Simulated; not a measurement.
# Pr2Te2, LDA with spin-orbit coupling: a self-consistent calculation at fixed positions

Program: an electronic-structure code (development build), plane waves with its own PAW datasets. The cell matches entry 9008705 of the Crystallography Open Database, at 1.024 times its volume per atom.

## Input

Lengths are in Å, energies in eV and positions fractional. Keys for the starting density, mixing and convergence are left out.

```yaml
crystal:
  lattice:
    - [0.0, 6.358318, 6.358318]
    - [3.179159, 0.0, 3.179159]
    - [3.179159, 3.179159, 0.0]
  atoms:
    - { symbol: Pr, position: [0.0, 0.0, 0.0], spin: 2, spin_axis: [0.0, 0.70711, 0.70711] }
    - { symbol: Pr, position: [0.5, 0.0, 0.0], spin: 2, spin_axis: [0.0, 0.70711, 0.70711] }
    - { symbol: Te, position: [0.25, 0.5, 0.5] }
    - { symbol: Te, position: [0.75, 0.5, 0.5] }
kpoints:
  mp_grid: { grid: [3, 5, 5], shift: [0.5, 0.0, 0.0] }
magnetization:
  noncollinear: true
  spin_orbit: true
scf:
  occupations: { method: fermi_dirac }
hamiltonian:
  pseudopotentials: { kind: paw_fr }
  xc: lda
basis:
  ecutwfc: 420
```

## Result

- Free energy: -27182.3636 eV per cell, -6795.5909 eV per atom (its zero depends on the PAW datasets)
- Energy extrapolated to zero smearing: -27182.0344 eV per cell
- Valence electrons: 58
- k-points at the start of the run: 24
- Spin: spinor wavefunctions
- Total spin moment of the cell: about (2.3, 3.0, 3.0) μB

Electrons near each atom are the smooth valence density's integral over a sphere (radii in Å: Pr 1.40, Te 1.40). The spheres may overlap, only waves up to 11 Å⁻¹ are summed, and the values aren't ionic charges. The spin moments are the program's own, under a smooth weight round each atom that overlaps its neighbours', so an atom can show some of a neighbour's spin and they needn't add up to the total.

| Atom | Electrons | Spin moment (x, y, z), μB |
|---|---|---|
| Pr 1 | 10.46 | 0.98, 1.27, 1.27 |
| Pr 2 | 10.46 | 0.98, 1.27, 1.27 |
| Te 3 | 14.28 | -0.01, -0.01, -0.01 |
| Te 4 | 14.28 | -0.01, -0.01, -0.01 |

Long-wave Fourier components of the smooth valence density, as its integral over the cell times exp(-iG·r), in electrons:

| h k l | d, Å | Re | Im |
|---|---|---|---|
| 0 0 1 | 3.671 | -7.68 | 0.00 |
| 0 1 0 | 3.671 | -7.68 | 0.00 |
| 2 0 0 | 3.671 | -7.68 | 0.00 |
| 2 1 1 | 3.671 | -7.68 | 0.00 |
| 0 1 1 | 3.179 | 32.0 | 0.00 |
| 2 0 1 | 3.179 | 32.0 | 0.00 |
| 2 1 0 | 3.179 | 32.0 | 0.00 |
| 0 1 -1 | 2.248 | 20.7 | 0.00 |
| 2 0 -1 | 2.248 | 20.7 | 0.00 |
| 2 1 2 | 2.248 | 20.7 | 0.00 |
| 2 2 1 | 2.248 | 20.7 | 0.00 |
| 2 -1 0 | 2.248 | 20.7 | 0.00 |
| 4 1 1 | 2.248 | 20.7 | 0.00 |
| 0 1 2 | 1.917 | -6.74 | 0.00 |

This state isn't known to be the ground state. An open f shell has many self-consistent states, and a run often ends in a higher one.
